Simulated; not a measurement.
# VFe, r2SCAN: a self-consistent calculation at fixed positions

Program: an electronic-structure code (development build), plane waves with its own PAW datasets. The cell matches entry 1522880 of the Crystallography Open Database, at 1.020 times its volume per atom.

## Input

Lengths are in Å, energies in eV and positions fractional. Keys for the starting density, mixing and convergence are left out.

```yaml
crystal:
  lattice:
    - [2.929453, 0.0, 0.0]
    - [0.0, 2.929453, 0.0]
    - [0.0, 0.0, 2.929453]
  atoms:
    - { symbol: V, position: [0.5, 0.5, 0.5] }
    - { symbol: Fe, position: [0.0, 0.0, 0.0] }
kpoints:
  mp_grid: { grid: [6, 6, 6], shift: [0.0, 0.0, 0.0] }
magnetization:
  spin_polarized: false
scf:
  occupations: { method: fermi_dirac }
  lower_state_search: "off"
hamiltonian:
  pseudopotentials: { kind: paw }
  xc: r2scan
basis:
  ecutwfc: 500
```

## Result

- Free energy: -7402.5967 eV per cell, -3701.2984 eV per atom (its zero depends on the PAW datasets)
- Energy extrapolated to zero smearing: -7402.5304 eV per cell
- Valence electrons: 29
- k-points at the start of the run: 20
- Spin: not polarised

Electrons near each atom are the smooth valence density's integral over a sphere (radii in Å: V 1.40, Fe 1.40). The spheres may overlap, only waves up to 11 Å⁻¹ are summed, and the values aren't ionic charges.

| Atom | Electrons |
|---|---|
| V 1 | 12.45 |
| Fe 2 | 16.04 |

Long-wave Fourier components of the smooth valence density, as its integral over the cell times exp(-iG·r), in electrons:

| h k l | d, Å | Re | Im |
|---|---|---|---|
| 0 0 1 | 2.929 | 3.15 | 0.00 |
| 0 1 0 | 2.929 | 3.15 | 0.00 |
| 1 0 0 | 2.929 | 3.15 | 0.00 |
| 0 1 1 | 2.071 | 14.5 | 0.00 |
| 0 1 -1 | 2.071 | 14.5 | 0.00 |
| 1 0 1 | 2.071 | 14.5 | 0.00 |
| 1 0 -1 | 2.071 | 14.5 | 0.00 |
| 1 1 0 | 2.071 | 14.5 | 0.00 |
| 1 -1 0 | 2.071 | 14.5 | 0.00 |
| 1 1 1 | 1.691 | 2.41 | 0.00 |
| 1 1 -1 | 1.691 | 2.41 | 0.00 |
| 1 -1 1 | 1.691 | 2.41 | 0.00 |
| 1 -1 -1 | 1.691 | 2.41 | 0.00 |
| 0 0 2 | 1.465 | 9.23 | 0.00 |

This state isn't known to be the ground state.
